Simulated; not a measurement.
# Bi4Br4S4, PBE: a self-consistent calculation at fixed positions

Program: an electronic-structure code (development build), plane waves with its own PAW datasets. The cell is a known structure type with other elements put in, at an estimated volume. It was generated, and needn't be a real material.

## Input

Lengths are in Å, energies in eV and positions fractional. Keys for the starting density, mixing and convergence are left out.

```yaml
crystal:
  lattice:
    - [7.905113, 0.0, 0.0]
    - [0.0, 10.132918, 0.0]
    - [0.0, 0.0, 4.106552]
  atoms:
    - { symbol: Bi, position: [0.14, 0.138, 0.25] }
    - { symbol: Bi, position: [0.86, 0.862, 0.75] }
    - { symbol: Bi, position: [0.64, 0.362, 0.25] }
    - { symbol: Bi, position: [0.36, 0.638, 0.75] }
    - { symbol: Br, position: [0.5, 0.79, 0.25] }
    - { symbol: Br, position: [0.5, 0.21, 0.75] }
    - { symbol: Br, position: [0.0, 0.71, 0.25] }
    - { symbol: Br, position: [0.0, 0.29, 0.75] }
    - { symbol: S, position: [0.77, 0.04, 0.25] }
    - { symbol: S, position: [0.23, 0.96, 0.75] }
    - { symbol: S, position: [0.27, 0.46, 0.25] }
    - { symbol: S, position: [0.73, 0.54, 0.75] }
kpoints:
  mp_grid: { grid: [3, 2, 5], shift: [0.5, 0.0, 0.5] }
magnetization:
  spin_polarized: false
scf:
  occupations: { method: fermi_dirac }
  lower_state_search: "off"
hamiltonian:
  pseudopotentials: { kind: paw }
  xc: pbe
total_charge: 1
basis:
  ecutwfc: 420
```

## Result

- Free energy: -64337.0536 eV per cell, -5361.4211 eV per atom (its zero depends on the PAW datasets)
- Energy extrapolated to zero smearing: -64336.9366 eV per cell
- Valence electrons: 111
- k-points at the start of the run: 12
- Spin: not polarised

Electrons near each atom are the smooth valence density's integral over a sphere (radii in Å: Bi 1.40, Br 1.40, S 1.32). The spheres may overlap, only waves up to 11 Å⁻¹ are summed, and the values aren't ionic charges.

| Atom | Electrons |
|---|---|
| Bi 1 | 12.54 |
| Bi 2 | 12.54 |
| Bi 3 | 12.54 |
| Bi 4 | 12.54 |
| Br 5 | 6.06 |
| Br 6 | 6.06 |
| Br 7 | 6.06 |
| Br 8 | 6.06 |
| S 9 | 5.08 |
| S 10 | 5.08 |
| S 11 | 5.08 |
| S 12 | 5.08 |

Long-wave Fourier components of the smooth valence density, as its integral over the cell times exp(-iG·r), in electrons:

| h k l | d, Å | Re | Im |
|---|---|---|---|
| 1 1 0 | 6.233 | 17.3 | 0.00 |
| 1 -1 0 | 6.233 | 17.3 | 0.00 |
| 0 2 0 | 5.066 | -9.43 | 0.00 |
| 1 2 0 | 4.266 | -23.8 | 0.00 |
| 1 -2 0 | 4.266 | 23.8 | 0.00 |
| 2 0 0 | 3.953 | -5.16 | 0.00 |
| 0 1 1 | 3.806 | -17.1 | 0.00 |
| 0 1 -1 | 3.806 | 17.1 | 0.00 |
| 2 1 0 | 3.682 | -27.3 | 0.00 |
| 2 -1 0 | 3.682 | 27.3 | 0.00 |
| 1 1 1 | 3.429 | -5.42 | 0.00 |
| 1 1 -1 | 3.429 | 5.42 | 0.00 |
| 1 -1 1 | 3.429 | -5.42 | 0.00 |
| 1 -1 -1 | 3.429 | 5.42 | 0.00 |

This state isn't known to be the ground state.
